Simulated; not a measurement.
# VB7N8, LDA: a self-consistent calculation at fixed positions

Program: an electronic-structure code (development build), plane waves with its own PAW datasets. The cell is a crystal's, with a point defect. It was generated, and needn't be a real material.

## Input

Lengths are in Å, energies in eV and positions fractional. Keys for the starting density, mixing and convergence are left out.

```yaml
crystal:
  lattice:
    - [0.0, 3.66898562, 3.66898562]
    - [3.66898562, 0.0, 3.66898562]
    - [3.66898562, 3.66898562, 0.0]
  atoms:
    - { symbol: V, position: [0.0, 0.0, 0.0], spin: 2.0 }
    - { symbol: B, position: [0.0, 0.0, 0.5] }
    - { symbol: B, position: [0.0, 0.5, 0.0] }
    - { symbol: B, position: [0.0, 0.5, 0.5] }
    - { symbol: B, position: [0.5, 0.0, 0.0] }
    - { symbol: B, position: [0.5, 0.0, 0.5] }
    - { symbol: B, position: [0.5, 0.5, 0.0] }
    - { symbol: B, position: [0.5, 0.5, 0.5] }
    - { symbol: "N", position: [0.125, 0.125, 0.125] }
    - { symbol: "N", position: [0.125, 0.125, 0.625] }
    - { symbol: "N", position: [0.125, 0.625, 0.125] }
    - { symbol: "N", position: [0.125, 0.625, 0.625] }
    - { symbol: "N", position: [0.625, 0.125, 0.125] }
    - { symbol: "N", position: [0.625, 0.125, 0.625] }
    - { symbol: "N", position: [0.625, 0.625, 0.125] }
    - { symbol: "N", position: [0.625, 0.625, 0.625] }
kpoints:
  mp_grid: { grid: [4, 4, 4], shift: [0.0, 0.0, 0.0] }
magnetization:
  spin_polarized: true
scf:
  occupations: { method: fermi_dirac, width: 0.0327 }
hamiltonian:
  pseudopotentials: { kind: paw }
  xc: lda
basis:
  ecutwfc: 420
```

## Result

- Free energy: -6910.7702 eV per cell, -431.9231 eV per atom (its zero depends on the PAW datasets)
- Energy extrapolated to zero smearing: -6910.7619 eV per cell
- Valence electrons: 74
- k-points at the start of the run: 8
- Spin: collinear
- Total spin moment of the cell: about 1.0 μB

Electrons near each atom are the smooth valence density's integral over a sphere (radii in Å: V 1.40, B 1.15, N 1.02). The spheres may overlap, only waves up to 11 Å⁻¹ are summed, and the values aren't ionic charges. The spin moments are the program's own, from other spheres that don't overlap.

| Atom | Electrons | Spin moment, μB |
|---|---|---|
| V 1 | 16.99 | 0.47 |
| B 2 | 4.10 | 0.02 |
| B 3 | 4.10 | 0.02 |
| B 4 | 4.10 | 0.02 |
| B 5 | 4.10 | 0.02 |
| B 6 | 4.10 | 0.02 |
| B 7 | 4.10 | 0.02 |
| B 8 | 4.08 | 0.00 |
| N 9 | 5.69 | 0.00 |
| N 10 | 5.69 | 0.00 |
| N 11 | 5.69 | 0.00 |
| N 12 | 5.40 | 0.00 |
| N 13 | 5.69 | 0.00 |
| N 14 | 5.40 | 0.00 |
| N 15 | 5.40 | 0.00 |
| N 16 | 5.40 | 0.00 |

Long-wave Fourier components of the smooth valence density, as its integral over the cell times exp(-iG·r), in electrons:

| h k l | d, Å | Re | Im |
|---|---|---|---|
| 0 0 1 | 4.237 | 8.40 | -0.06 |
| 0 1 0 | 4.237 | 8.40 | -0.06 |
| 1 0 0 | 4.237 | 8.40 | -0.06 |
| 1 1 1 | 4.237 | 8.40 | 0.06 |
| 0 1 1 | 3.669 | 7.94 | 0.00 |
| 1 0 1 | 3.669 | 7.94 | 0.00 |
| 1 1 0 | 3.669 | 7.94 | 0.00 |
| 0 1 -1 | 2.594 | 6.67 | 0.00 |
| 1 0 -1 | 2.594 | 6.67 | 0.00 |
| 1 1 2 | 2.594 | 6.67 | 0.00 |
| 1 2 1 | 2.594 | 6.67 | 0.00 |
| 1 -1 0 | 2.594 | 6.67 | 0.00 |
| 2 1 1 | 2.594 | 6.67 | 0.00 |
| 0 1 2 | 2.212 | 5.87 | -0.05 |

This state isn't known to be the ground state.
